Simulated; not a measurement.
# Cu2P2Li4, r2SCANh: a self-consistent calculation at fixed positions

Program: an electronic-structure code (development build), plane waves with its own PAW datasets. The cell is strained, with displaced atoms. It was generated, and needn't be a real material.

## Input

Lengths are in Å, energies in eV and positions fractional. Keys for the starting density, mixing and convergence are left out.

```yaml
crystal:
  lattice:
    - [4.215856, 0.11769, -0.12747]
    - [-2.006006, 3.457618, 0.010079]
    - [-0.242735, -0.11798, 8.124891]
  atoms:
    - { symbol: Cu, position: [0.953111, 0.974441, 0.249619] }
    - { symbol: Cu, position: [0.996916, 0.009559, 0.750144] }
    - { symbol: P, position: [0.618146, 0.343661, 0.246654] }
    - { symbol: P, position: [0.354513, 0.64729, 0.766106] }
    - { symbol: Li, position: [0.67, 0.332153, 0.577364] }
    - { symbol: Li, position: [0.320624, 0.64012, 0.094142] }
    - { symbol: Li, position: [0.685575, 0.354865, 0.921484] }
    - { symbol: Li, position: [0.323042, 0.665329, 0.388966] }
kpoints:
  mp_grid: { grid: [3, 3, 1], shift: [0, 0, 0] }
magnetization:
  spin_polarized: false
scf:
  occupations: { method: fermi_dirac }
hamiltonian:
  pseudopotentials: { kind: paw }
  xc: r2scanh
basis:
  ecutwfc: 500
```

## Result

The hybrid ran on the mesh above. Its free energy and density were then corrected to a 5×5×3 mesh, by adding the change that an r2SCAN run showed between the two meshes.

- Free energy: -15603.7294 eV per cell, -1950.4662 eV per atom (its zero depends on the PAW datasets)
- Valence electrons: 60
- k-points at the start of the run: 5
- Spin: not polarised

Electrons near each atom are the smooth valence density's integral over a sphere (radii in Å: Cu 1.40, P 1.39, Li 1.40). The spheres may overlap, only waves up to 11 Å⁻¹ are summed, and the values aren't ionic charges.

| Atom | Electrons |
|---|---|
| Cu 1 | 18.68 |
| Cu 2 | 18.63 |
| P 3 | 4.71 |
| P 4 | 4.59 |
| Li 5 | 2.66 |
| Li 6 | 2.85 |
| Li 7 | 2.75 |
| Li 8 | 2.83 |

Long-wave Fourier components of the smooth valence density, as the integral over the cell of the density times exp(-iG·r), in electrons:

| h k l | d, Å | Re | Im |
|---|---|---|---|
| 0 0 1 | 8.111 | 0.78 | -0.70 |
| 0 0 2 | 4.056 | -34.9 | 0.58 |
| 1 0 0 | 3.700 | 23.7 | 4.60 |
| 1 -1 0 | 3.523 | 26.0 | 3.29 |
| 0 1 0 | 3.511 | 23.5 | 1.41 |
| 1 0 -1 | 3.453 | -3.93 | -1.44 |
| 1 0 1 | 3.285 | 3.53 | 0.98 |
| 1 -1 -1 | 3.274 | 0.03 | 0.31 |
| 0 1 -1 | 3.255 | -3.84 | -0.15 |
| 0 1 1 | 3.191 | 2.78 | 0.64 |
| 1 -1 1 | 3.190 | 0.54 | 0.41 |
| 1 0 -2 | 2.828 | -27.3 | -3.24 |
| 1 -1 -2 | 2.708 | -28.3 | -3.41 |
| 0 0 3 | 2.704 | -0.12 | 0.35 |

This state isn't known to be the ground state.
